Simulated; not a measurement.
# As2Si2Ta2, PBE: a self-consistent calculation at fixed positions

Program: an electronic-structure code (development build), plane waves with its own PAW datasets. The cell is a known structure type with other elements put in, at an estimated volume. It was generated, and needn't be a real material.

## Input

Lengths are in Å, energies in eV and positions fractional. Keys for the starting density, mixing and convergence are left out.

```yaml
crystal:
  lattice:
    - [3.458752, 0.0, 0.0]
    - [0.0, 3.458752, 0.0]
    - [0.0, 0.0, 7.82668]
  atoms:
    - { symbol: As, position: [0.25, 0.25, 0.6117] }
    - { symbol: As, position: [0.75, 0.75, 0.3883] }
    - { symbol: Si, position: [0.75, 0.25, 0.0] }
    - { symbol: Si, position: [0.25, 0.75, 0.0] }
    - { symbol: Ta, position: [0.25, 0.25, 0.2558] }
    - { symbol: Ta, position: [0.75, 0.75, 0.7442] }
kpoints:
  mp_grid: { grid: [5, 5, 3], shift: [0.0, 0.0, 0.0] }
magnetization:
  spin_polarized: false
scf:
  occupations: { method: methfessel_paxton, width: 0.0662 }
  lower_state_search: "off"
hamiltonian:
  pseudopotentials: { kind: paw }
  xc: pbe
basis:
  ecutwfc: 420
```

## Result

- Free energy: -30851.3758 eV per cell, -5141.8960 eV per atom (its zero depends on the PAW datasets)
- Energy extrapolated to zero smearing: -30851.3756 eV per cell
- Valence electrons: 64
- k-points at the start of the run: 12
- Spin: not polarised

Electrons near each atom are the smooth valence density's integral over a sphere (radii in Å: As 1.40, Si 1.40, Ta 1.40). The spheres may overlap, only waves up to 11 Å⁻¹ are summed, and the values aren't ionic charges.

| Atom | Electrons |
|---|---|
| As 1 | 14.37 |
| As 2 | 14.37 |
| Si 3 | 3.91 |
| Si 4 | 3.91 |
| Ta 5 | 11.43 |
| Ta 6 | 11.43 |

Long-wave Fourier components of the smooth valence density, as its integral over the cell times exp(-iG·r), in electrons:

| h k l | d, Å | Re | Im |
|---|---|---|---|
| 0 0 1 | 7.827 | -15.5 | 0.00 |
| 0 0 2 | 3.913 | -9.28 | 0.00 |
| 0 1 1 | 3.164 | -0.55 | 0.00 |
| 0 1 -1 | 3.164 | 0.55 | 0.00 |
| 1 0 1 | 3.164 | -0.55 | 0.00 |
| 1 0 -1 | 3.164 | 0.55 | 0.00 |
| 0 0 3 | 2.609 | 11.7 | 0.00 |
| 0 1 2 | 2.592 | -17.1 | 0.00 |
| 0 1 -2 | 2.592 | 17.1 | 0.00 |
| 1 0 2 | 2.592 | -17.1 | 0.00 |
| 1 0 -2 | 2.592 | 17.1 | 0.00 |
| 1 1 0 | 2.446 | -26.2 | 0.00 |
| 1 -1 0 | 2.446 | 26.2 | 0.00 |
| 1 1 1 | 2.334 | 13.7 | 0.00 |

This state isn't known to be the ground state.
